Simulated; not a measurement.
# ScB2, r2SCANh: a self-consistent calculation at fixed positions

Program: an electronic-structure code (development build), plane waves with its own PAW datasets. The cell is strained, with displaced atoms. It was generated, and needn't be a real material.

## Input

Lengths are in Å, energies in eV and positions fractional. Keys for the starting density, mixing and convergence are left out.

```yaml
crystal:
  lattice:
    - [1.572575, 2.766739, -0.007578]
    - [-1.605345, 2.785658, 0.008587]
    - [-0.018064, 0.000651, 3.561819]
  atoms:
    - { symbol: Sc, position: [0.010947, 0.984685, 0.008068] }
    - { symbol: B, position: [0.408625, 0.324104, 0.538647] }
    - { symbol: B, position: [0.693205, 0.671871, 0.491637] }
kpoints:
  mp_grid: { grid: [4, 4, 3], shift: [0, 0, 0] }
magnetization:
  spin_polarized: false
scf:
  occupations: { method: fermi_dirac, width: 0.0204 }
hamiltonian:
  pseudopotentials: { kind: paw }
  xc: r2scanh
basis:
  ecutwfc: 500
```

## Result

The hybrid ran on the mesh above. Its free energy and density were then corrected to a 7×6×5 mesh, by adding the change that an r2SCAN run showed between the two meshes.

- Free energy: -2455.7485 eV per cell, -818.5828 eV per atom (its zero depends on the PAW datasets)
- Valence electrons: 17
- k-points at the start of the run: 26
- Spin: not polarised

Electrons near each atom are the smooth valence density's integral over a sphere (radii in Å: Sc 1.40, B 1.15). The spheres may overlap, only waves up to 11 Å⁻¹ are summed, and the values aren't ionic charges.

| Atom | Electrons |
|---|---|
| Sc 1 | 9.81 |
| B 2 | 3.12 |
| B 3 | 3.10 |

Long-wave Fourier components of the smooth valence density, as its integral over the cell times exp(-iG·r), in electrons:

| h k l | d, Å | Re | Im |
|---|---|---|---|
| 0 0 1 | 3.562 | 3.76 | -0.03 |
| 1 1 0 | 2.776 | 4.91 | 0.49 |
| 0 1 0 | 2.772 | 4.68 | 0.55 |
| 1 0 0 | 2.744 | 4.32 | 0.10 |
| 0 1 1 | 2.197 | 5.43 | 0.14 |
| 1 1 1 | 2.190 | 4.88 | -0.26 |
| 1 1 -1 | 2.189 | 5.29 | 0.18 |
| 1 0 -1 | 2.183 | 5.24 | -0.25 |
| 0 1 -1 | 2.178 | 4.90 | 0.71 |
| 1 0 1 | 2.165 | 5.41 | -0.97 |
| 0 0 2 | 1.781 | 3.79 | -0.43 |
| 1 2 0 | 1.607 | 2.86 | 0.31 |
| 2 1 0 | 1.591 | 2.80 | -0.20 |
| 1 -1 0 | 1.589 | 2.81 | -0.50 |

This state isn't known to be the ground state.
